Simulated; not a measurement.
# SrTiCl3, PBE: a self-consistent calculation at fixed positions

Program: an electronic-structure code (development build), plane waves with its own PAW datasets. The cell is a known structure type with other elements put in, then strained and with its atoms displaced. It was generated, and needn't be a real material.

## Input

Lengths are in Å, energies in eV and positions fractional. Keys for the starting density, mixing and convergence are left out.

```yaml
crystal:
  lattice:
    - [4.681307, 0.019477, 0.020837]
    - [0.019477, 4.72444, 0.010903]
    - [0.020837, 0.010903, 4.71173]
  atoms:
    - { symbol: Sr, position: [0.506237, 0.472801, 0.485782] }
    - { symbol: Ti, position: [0.019725, 0.027288, 0.97909] }
    - { symbol: Cl, position: [0.533987, 0.026978, 0.011723] }
    - { symbol: Cl, position: [0.004442, 0.503327, 0.991281] }
    - { symbol: Cl, position: [0.014751, 0.00099, 0.494441] }
kpoints:
  mp_grid: { grid: [4, 4, 4], shift: [0.0, 0.5, 0.0] }
magnetization:
  spin_polarized: false
scf:
  occupations: { method: fermi_dirac }
  lower_state_search: "off"
hamiltonian:
  pseudopotentials: { kind: paw }
  xc: pbe
basis:
  ecutwfc: 420
```

## Result

- Free energy: -9288.6124 eV per cell, -1857.7225 eV per atom (its zero depends on the PAW datasets)
- Energy extrapolated to zero smearing: -9288.5509 eV per cell
- Valence electrons: 43
- k-points at the start of the run: 32
- Spin: not polarised

Electrons near each atom are the smooth valence density's integral over a sphere (radii in Å: Sr 1.40, Ti 1.40, Cl 1.28). The spheres may overlap, only waves up to 11 Å⁻¹ are summed, and the values aren't ionic charges.

| Atom | Electrons |
|---|---|
| Sr 1 | 7.97 |
| Ti 2 | 11.49 |
| Cl 3 | 6.40 |
| Cl 4 | 6.39 |
| Cl 5 | 6.39 |

Long-wave Fourier components of the smooth valence density, as its integral over the cell times exp(-iG·r), in electrons:

| h k l | d, Å | Re | Im |
|---|---|---|---|
| 0 1 0 | 4.724 | 8.04 | -3.67 |
| 0 0 1 | 4.712 | 8.05 | 0.36 |
| 1 0 0 | 4.681 | 8.12 | -0.44 |
| 0 1 1 | 3.344 | 8.83 | -0.21 |
| 1 1 0 | 3.339 | 9.00 | -0.33 |
| 1 0 1 | 3.336 | 9.28 | 1.83 |
| 0 1 -1 | 3.329 | 8.70 | -1.90 |
| 1 -1 0 | 3.312 | 8.93 | -0.83 |
| 1 0 -1 | 3.306 | 8.80 | -1.94 |
| 1 1 1 | 2.737 | -6.06 | -0.49 |
| 1 -1 1 | 2.713 | -6.33 | 2.11 |
| 1 1 -1 | 2.712 | -6.69 | -1.38 |
| 1 -1 -1 | 2.705 | -6.04 | 1.10 |
| 0 2 0 | 2.362 | 15.3 | -1.79 |

This state isn't known to be the ground state.
